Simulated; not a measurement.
# Ta2S6Ag2Se, PBE: a self-consistent calculation at fixed positions

Program: an electronic-structure code (development build), plane waves with its own PAW datasets. The cell is a crystal's, with a point defect. It was generated, and needn't be a real material.

## Input

Lengths are in Å, energies in eV and positions fractional. Keys for the starting density, mixing and convergence are left out.

```yaml
crystal:
  lattice:
    - [3.436379, -0.037337, -0.001687]
    - [1.795954, -7.175588, 0.020443]
    - [0.003873, 0.023461, -8.02136]
  atoms:
    - { symbol: Ta, position: [0.287415, 0.457366, 0.740618] }
    - { symbol: Ta, position: [0.728654, 0.512183, 0.267426] }
    - { symbol: S, position: [0.956327, 0.193817, 0.758321] }
    - { symbol: S, position: [0.082859, 0.78113, 0.243108] }
    - { symbol: Ag, position: [0.945421, 0.984297, 0.510049] }
    - { symbol: Ag, position: [0.972933, 0.986539, 0.978525] }
    - { symbol: S, position: [0.673668, 0.665317, 0.5593] }
    - { symbol: S, position: [0.327813, 0.347745, 0.087823] }
    - { symbol: S, position: [0.325525, 0.319909, 0.420642] }
    - { symbol: S, position: [0.722815, 0.645195, 0.926197] }
    - { symbol: Se, position: [0.272349, 0.14166, 0.259502] }
kpoints:
  mp_grid: { grid: [5, 3, 3], shift: [0.0, 0.0, 0.5] }
magnetization:
  spin_polarized: false
scf:
  occupations: { method: fermi_dirac }
  lower_state_search: "off"
hamiltonian:
  pseudopotentials: { kind: paw }
  xc: pbe
basis:
  ecutwfc: 420
```

## Result

- Free energy: -45927.8642 eV per cell, -4175.2604 eV per atom (its zero depends on the PAW datasets)
- Energy extrapolated to zero smearing: -45927.7864 eV per cell
- Valence electrons: 116
- k-points at the start of the run: 23
- Spin: not polarised

Electrons near each atom are the smooth valence density's integral over a sphere (radii in Å: Ta 1.40, S 1.32, Ag 1.40, Se 1.40). The spheres may overlap, only waves up to 11 Å⁻¹ are summed, and the values aren't ionic charges.

| Atom | Electrons |
|---|---|
| Ta 1 | 10.99 |
| Ta 2 | 11.21 |
| S 3 | 5.50 |
| S 4 | 5.38 |
| Ag 5 | 18.04 |
| Ag 6 | 18.05 |
| S 7 | 5.34 |
| S 8 | 5.68 |
| S 9 | 6.09 |
| S 10 | 5.28 |
| Se 11 | 15.89 |

Long-wave Fourier components of the smooth valence density, as its integral over the cell times exp(-iG·r), in electrons:

| h k l | d, Å | Re | Im |
|---|---|---|---|
| 0 0 1 | 8.021 | -2.78 | -12.4 |
| 0 1 0 | 7.156 | 13.9 | -10.4 |
| 0 1 -1 | 5.355 | 6.03 | 4.71 |
| 0 1 1 | 5.324 | -5.47 | -3.83 |
| 0 0 2 | 4.011 | 1.05 | 4.82 |
| 0 2 0 | 3.578 | 28.2 | -5.19 |
| 0 1 -2 | 3.507 | 27.5 | 11.6 |
| 0 1 2 | 3.490 | 29.7 | 15.9 |
| 1 1 0 | 3.357 | 12.6 | 3.30 |
| 1 0 0 | 3.325 | 22.7 | -4.67 |
| 0 2 -1 | 3.275 | 8.58 | -4.70 |
| 0 2 1 | 3.260 | -8.16 | 5.44 |
| 1 1 -1 | 3.098 | 12.9 | -12.2 |
| 1 1 1 | 3.097 | -9.88 | 10.0 |

This state isn't known to be the ground state.
